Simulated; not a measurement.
# S4GaSiCd, PBE: a self-consistent calculation at fixed positions

Program: an electronic-structure code (development build), plane waves with its own PAW datasets. The cell is a known structure type with other elements put in, then strained and with its atoms displaced. It was generated, and needn't be a real material.

## Input

Lengths are in Å, energies in eV and positions fractional. Keys for the starting density, mixing and convergence are left out.

```yaml
crystal:
  lattice:
    - [3.789179, -0.053162, 0.000193]
    - [-1.94063, 3.593641, 0.0095]
    - [0.000628, 0.036019, 12.740001]
  atoms:
    - { symbol: S, position: [0.936006, 0.934647, 0.344311] }
    - { symbol: S, position: [0.334848, 0.64699, 0.116505] }
    - { symbol: Ga, position: [0.31376, 0.662875, 0.265918] }
    - { symbol: Si, position: [0.305276, 0.655724, 0.816151] }
    - { symbol: Cd, position: [0.01802, 0.001814, 0.546114] }
    - { symbol: S, position: [0.666023, 0.324446, 0.901781] }
    - { symbol: S, position: [0.316763, 0.672135, 0.598338] }
kpoints:
  mp_grid: { grid: [5, 5, 2], shift: [0.0, 0.5, 0.5] }
magnetization:
  spin_polarized: false
scf:
  occupations: { method: fermi_dirac }
  lower_state_search: "off"
hamiltonian:
  pseudopotentials: { kind: paw }
  xc: pbe
basis:
  ecutwfc: 420
```

## Result

- Free energy: -16281.1705 eV per cell, -2325.8815 eV per atom (its zero depends on the PAW datasets)
- Energy extrapolated to zero smearing: -16281.0994 eV per cell
- Valence electrons: 61
- k-points at the start of the run: 25
- Spin: not polarised

Electrons near each atom are the smooth valence density's integral over a sphere (radii in Å: S 1.32, Ga 1.40, Si 1.40, Cd 1.40). The spheres may overlap, only waves up to 11 Å⁻¹ are summed, and the values aren't ionic charges.

| Atom | Electrons |
|---|---|
| S 1 | 5.35 |
| S 2 | 5.44 |
| Ga 3 | 12.54 |
| Si 4 | 2.84 |
| Cd 5 | 19.01 |
| S 6 | 5.14 |
| S 7 | 5.52 |

Long-wave Fourier components of the smooth valence density, as its integral over the cell times exp(-iG·r), in electrons:

| h k l | d, Å | Re | Im |
|---|---|---|---|
| 0 0 1 | 12.740 | -17.3 | -5.65 |
| 0 0 2 | 6.370 | 3.66 | -6.02 |
| 0 0 3 | 4.247 | -7.69 | 25.1 |
| 0 1 0 | 3.566 | 6.91 | 13.5 |
| 0 1 1 | 3.439 | -6.79 | 1.79 |
| 0 1 -1 | 3.429 | -26.7 | -9.30 |
| 1 -1 0 | 3.384 | 6.34 | 10.1 |
| 1 0 0 | 3.309 | 8.55 | -13.1 |
| 1 -1 -1 | 3.272 | -24.6 | -5.94 |
| 1 -1 1 | 3.268 | -6.53 | 4.09 |
| 1 0 1 | 3.205 | -23.7 | 8.06 |
| 1 0 -1 | 3.200 | -8.16 | -0.71 |
| 0 0 4 | 3.185 | 4.51 | -20.1 |
| 0 1 2 | 3.119 | 18.3 | -13.5 |

This state isn't known to be the ground state.
